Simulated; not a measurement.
# Ba4Te4Zn2, PBE: a self-consistent calculation at fixed positions

Program: an electronic-structure code (development build), plane waves with its own PAW datasets. The cell is a known structure type with other elements put in, at an estimated volume. It was generated, and needn't be a real material.

## Input

Lengths are in Å, energies in eV and positions fractional. Keys for the starting density, mixing and convergence are left out.

```yaml
crystal:
  lattice:
    - [0.0, 0.0, 7.103011]
    - [7.21201, -3.669996, 3.551505]
    - [7.21201, 3.669996, -3.551505]
  atoms:
    - { symbol: Ba, position: [0.29777, 0.06494, 0.66048] }
    - { symbol: Ba, position: [0.70223, 0.93506, 0.33952] }
    - { symbol: Ba, position: [0.20223, 0.66048, 0.06494] }
    - { symbol: Ba, position: [0.79777, 0.33952, 0.93506] }
    - { symbol: Te, position: [0.29336, 0.81765, 0.40437] }
    - { symbol: Te, position: [0.70664, 0.18235, 0.59563] }
    - { symbol: Te, position: [0.20664, 0.40437, 0.81765] }
    - { symbol: Te, position: [0.79336, 0.59563, 0.18235] }
    - { symbol: Zn, position: [0.25, 0.5, 0.5] }
    - { symbol: Zn, position: [0.75, 0.5, 0.5] }
kpoints:
  mp_grid: { grid: [4, 3, 3], shift: [0.5, 0.5, 0.5] }
magnetization:
  spin_polarized: false
scf:
  occupations: { method: fermi_dirac, width: 0.0135 }
  lower_state_search: "off"
hamiltonian:
  pseudopotentials: { kind: paw }
  xc: pbe
basis:
  ecutwfc: 420
```

## Result

- Free energy: -58366.3230 eV per cell, -5836.6323 eV per atom (its zero depends on the PAW datasets)
- Energy extrapolated to zero smearing: -58366.3213 eV per cell
- Valence electrons: 128
- k-points at the start of the run: 12
- Spin: not polarised

Electrons near each atom are the smooth valence density's integral over a sphere (radii in Å: Ba 1.40, Te 1.40, Zn 1.40). The spheres may overlap, only waves up to 11 Å⁻¹ are summed, and the values aren't ionic charges.

| Atom | Electrons |
|---|---|
| Ba 1 | 7.34 |
| Ba 2 | 7.34 |
| Ba 3 | 7.34 |
| Ba 4 | 7.34 |
| Te 5 | 14.12 |
| Te 6 | 14.12 |
| Te 7 | 14.12 |
| Te 8 | 14.12 |
| Zn 9 | 11.20 |
| Zn 10 | 11.20 |

Long-wave Fourier components of the smooth valence density, as its integral over the cell times exp(-iG·r), in electrons:

| h k l | d, Å | Re | Im |
|---|---|---|---|
| 0 1 1 | 7.212 | 27.4 | 0.00 |
| 0 1 0 | 6.542 | -27.7 | 0.00 |
| 0 0 1 | 6.542 | -27.7 | 0.00 |
| 1 2 0 | 4.166 | 24.8 | 0.00 |
| 1 -1 -1 | 4.166 | 24.8 | 0.00 |
| 1 0 -2 | 4.166 | -24.8 | 0.00 |
| 1 1 1 | 4.166 | -24.8 | 0.00 |
| 0 2 1 | 4.022 | -18.2 | 0.00 |
| 0 1 2 | 4.022 | -18.2 | 0.00 |
| 0 1 -1 | 3.670 | -34.5 | 0.00 |
| 0 2 2 | 3.606 | -39.7 | 0.00 |
| 2 1 -1 | 3.551 | 42.4 | 0.00 |
| 0 2 0 | 3.271 | 13.5 | 0.00 |
| 0 0 2 | 3.271 | 13.5 | 0.00 |

This state isn't known to be the ground state.
